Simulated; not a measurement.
# Cs2In, r2SCAN: a self-consistent calculation at fixed positions

Program: an electronic-structure code (development build), plane waves with its own PAW datasets. The cell is a known structure type with other elements put in, then strained and with its atoms displaced. It was generated, and needn't be a real material.

## Input

Lengths are in Å, energies in eV and positions fractional. Keys for the starting density, mixing and convergence are left out.

```yaml
crystal:
  lattice:
    - [0.050859, 4.530617, -0.077948]
    - [4.599741, 0.050859, -0.067629]
    - [2.447596, 2.431693, -8.138613]
  atoms:
    - { symbol: Cs, position: [0.449141, 0.381836, 0.213381] }
    - { symbol: Cs, position: [0.682666, 0.689168, 0.735853] }
    - { symbol: In, position: [0.027964, 0.933917, 0.987957] }
kpoints:
  mp_grid: { grid: [4, 4, 3], shift: [0.0, 0.0, 0.0] }
magnetization:
  spin_polarized: false
scf:
  occupations: { method: fermi_dirac }
  lower_state_search: "off"
hamiltonian:
  pseudopotentials: { kind: paw }
  xc: r2scan
basis:
  ecutwfc: 500
```

## Result

- Free energy: -16983.0568 eV per cell, -5661.0189 eV per atom (its zero depends on the PAW datasets)
- Energy extrapolated to zero smearing: -16982.9821 eV per cell
- Valence electrons: 31
- k-points at the start of the run: 26
- Spin: not polarised

Electrons near each atom are the smooth valence density's integral over a sphere (radii in Å: Cs 1.40, In 1.40). The spheres may overlap, only waves up to 11 Å⁻¹ are summed, and the values aren't ionic charges.

| Atom | Electrons |
|---|---|
| Cs 1 | 6.70 |
| Cs 2 | 6.70 |
| In 3 | 11.40 |

Long-wave Fourier components of the smooth valence density, as its integral over the cell times exp(-iG·r), in electrons:

| h k l | d, Å | Re | Im |
|---|---|---|---|
| 0 0 1 | 8.060 | 13.1 | 1.07 |
| 0 1 1 | 4.456 | -0.11 | 5.21 |
| 1 0 1 | 4.398 | 2.69 | 0.85 |
| 0 1 0 | 4.387 | 3.34 | 5.26 |
| 1 0 0 | 4.321 | 2.82 | 1.29 |
| 0 0 2 | 4.030 | 0.37 | -1.49 |
| 0 1 2 | 3.545 | 10.8 | 4.97 |
| 1 0 2 | 3.522 | 13.6 | -0.67 |
| 0 1 -1 | 3.444 | 13.4 | 0.60 |
| 1 0 -1 | 3.405 | 12.0 | -4.60 |
| 1 1 1 | 3.261 | 13.7 | -0.58 |
| 1 -1 0 | 3.192 | 13.0 | -5.67 |
| 1 1 2 | 3.072 | 8.54 | 2.45 |
| 1 1 0 | 2.977 | 6.52 | 2.33 |

This state isn't known to be the ground state.
